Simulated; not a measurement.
# Co4Sb8, a composed functional: a self-consistent calculation at fixed positions

Program: an electronic-structure code (development build), plane waves with its own PAW datasets. The cell is a known structure type with other elements put in, at an estimated volume. It was generated, and needn't be a real material.

## Input

Lengths are in Å, energies in eV and positions fractional. Keys for the starting density, mixing and convergence are left out.

```yaml
crystal:
  lattice:
    - [6.25574004, 0.0, 0.0]
    - [0.0, 6.25574004, 0.0]
    - [0.0, 0.0, 6.25574004]
  atoms:
    - { symbol: Co, position: [0.0, 0.0, 0.0] }
    - { symbol: Co, position: [0.5, 0.0, 0.5] }
    - { symbol: Co, position: [0.5, 0.5, 0.0] }
    - { symbol: Co, position: [0.0, 0.5, 0.5] }
    - { symbol: Sb, position: [0.384, 0.384, 0.384] }
    - { symbol: Sb, position: [0.116, 0.616, 0.884] }
    - { symbol: Sb, position: [0.884, 0.116, 0.616] }
    - { symbol: Sb, position: [0.616, 0.884, 0.116] }
    - { symbol: Sb, position: [0.616, 0.616, 0.616] }
    - { symbol: Sb, position: [0.884, 0.384, 0.116] }
    - { symbol: Sb, position: [0.116, 0.884, 0.384] }
    - { symbol: Sb, position: [0.384, 0.116, 0.884] }
kpoints:
  mp_grid: { grid: [3, 3, 3], shift: [0.5, 0.5, 0.5] }
magnetization:
  spin_polarized: false
scf:
  occupations: { method: cold, width: 0.021 }
  lower_state_search: "off"
hamiltonian:
  pseudopotentials: { kind: paw }
  xc: { exchange: r2scan, correlation: pbesol }
basis:
  ecutwfc: 500
```

## Result

- Free energy: -72606.8930 eV per cell, -6050.5744 eV per atom (its zero depends on the PAW datasets)
- Energy extrapolated to zero smearing: -72606.8928 eV per cell
- Valence electrons: 188
- k-points at the start of the run: 4
- Spin: not polarised

Electrons near each atom are the smooth valence density's integral over a sphere (radii in Å: Co 1.39, Sb 1.40). The spheres may overlap, only waves up to 11 Å⁻¹ are summed, and the values aren't ionic charges.

| Atom | Electrons |
|---|---|
| Co 1 | 16.82 |
| Co 2 | 16.82 |
| Co 3 | 16.82 |
| Co 4 | 16.82 |
| Sb 5 | 13.30 |
| Sb 6 | 13.30 |
| Sb 7 | 13.30 |
| Sb 8 | 13.30 |
| Sb 9 | 13.30 |
| Sb 10 | 13.30 |
| Sb 11 | 13.30 |
| Sb 12 | 13.30 |

Long-wave Fourier components of the smooth valence density, as the integral over the cell of the density times exp(-iG·r), in electrons:

| h k l | d, Å | Re | Im |
|---|---|---|---|
| 1 1 1 | 3.612 | 21.3 | 0.00 |
| 1 1 -1 | 3.612 | 21.3 | 0.00 |
| 1 -1 1 | 3.612 | 21.3 | 0.00 |
| 1 -1 -1 | 3.612 | 21.3 | 0.00 |
| 0 0 2 | 3.128 | 60.1 | 0.00 |
| 0 2 0 | 3.128 | 60.1 | 0.00 |
| 2 0 0 | 3.128 | 60.1 | 0.00 |
| 0 2 1 | 2.798 | 44.3 | 0.00 |
| 0 2 -1 | 2.798 | -44.3 | 0.00 |
| 1 0 2 | 2.798 | 44.3 | 0.00 |
| 1 0 -2 | 2.798 | -44.3 | 0.00 |
| 2 1 0 | 2.798 | 44.3 | 0.00 |
| 2 -1 0 | 2.798 | -44.3 | 0.00 |
| 1 1 2 | 2.554 | -30.2 | 0.00 |

This state isn't known to be the ground state. Spin polarisation was switched off, and a magnetic state may lie much lower.
